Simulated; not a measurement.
# Si2CaCu2, a composed functional: a self-consistent calculation at fixed positions

Program: an electronic-structure code (development build), plane waves with its own PAW datasets. The cell is strained, with displaced atoms. It was generated, and needn't be a real material.

## Input

Lengths are in Å, energies in eV and positions fractional. Keys for the starting density, mixing and convergence are left out.

```yaml
crystal:
  lattice:
    - [-0.001383, 4.022882, -0.006307]
    - [4.00914, -0.001383, 0.006934]
    - [1.995296, 2.018555, -4.959326]
  atoms:
    - { symbol: Si, position: [0.415371, 0.423063, 0.24039] }
    - { symbol: Si, position: [0.629356, 0.600581, 0.785942] }
    - { symbol: Ca, position: [0.990516, 0.980464, 0.999943] }
    - { symbol: Cu, position: [0.73019, 0.232392, 0.521949] }
    - { symbol: Cu, position: [0.264892, 0.75512, 0.482324] }
kpoints:
  mp_grid: { grid: [3, 3, 2], shift: [0, 0, 0] }
magnetization:
  spin_polarized: false
scf:
  occupations: { method: fermi_dirac }
hamiltonian:
  pseudopotentials: { kind: paw }
  xc: { exchange: pbe, correlation: pbe, exx: { coeff: 0.246 } }
basis:
  ecutwfc: 420
```

## Result

The hybrid ran on the mesh above. Its free energy and density were then corrected to a 5×5×4 mesh, by adding the change that a PBE run showed between the two meshes.

- Free energy: -16340.7928 eV per cell, -3268.1586 eV per atom (its zero depends on the PAW datasets)
- Valence electrons: 56
- k-points at the start of the run: 10
- Spin: not polarised

Electrons near each atom are the smooth valence density's integral over a sphere (radii in Å: Si 1.40, Ca 1.40, Cu 1.40). The spheres may overlap, only waves up to 11 Å⁻¹ are summed, and the values aren't ionic charges.

| Atom | Electrons |
|---|---|
| Si 1 | 3.73 |
| Si 2 | 3.56 |
| Ca 3 | 8.54 |
| Cu 4 | 18.72 |
| Cu 5 | 18.75 |

Long-wave Fourier components of the smooth valence density, as its integral over the cell times exp(-iG·r), in electrons:

| h k l | d, Å | Re | Im |
|---|---|---|---|
| 0 0 1 | 4.960 | -25.4 | 0.40 |
| 1 0 1 | 3.732 | 3.55 | 1.00 |
| 1 0 0 | 3.724 | 0.36 | 0.75 |
| 0 1 0 | 3.721 | 5.81 | 1.15 |
| 0 1 1 | 3.712 | 5.98 | 1.24 |
| 1 -1 0 | 2.841 | -21.4 | 0.22 |
| 1 1 1 | 2.839 | -21.5 | -0.80 |
| 1 0 2 | 2.558 | 9.19 | 0.03 |
| 0 1 -1 | 2.555 | -0.05 | 0.29 |
| 1 0 -1 | 2.550 | 11.6 | 0.40 |
| 0 1 2 | 2.546 | 0.68 | 0.33 |
| 0 0 2 | 2.480 | 29.3 | -0.51 |
| 1 -1 1 | 2.470 | 31.1 | -1.31 |
| 1 1 0 | 2.464 | 30.8 | 2.18 |

This state isn't known to be the ground state.
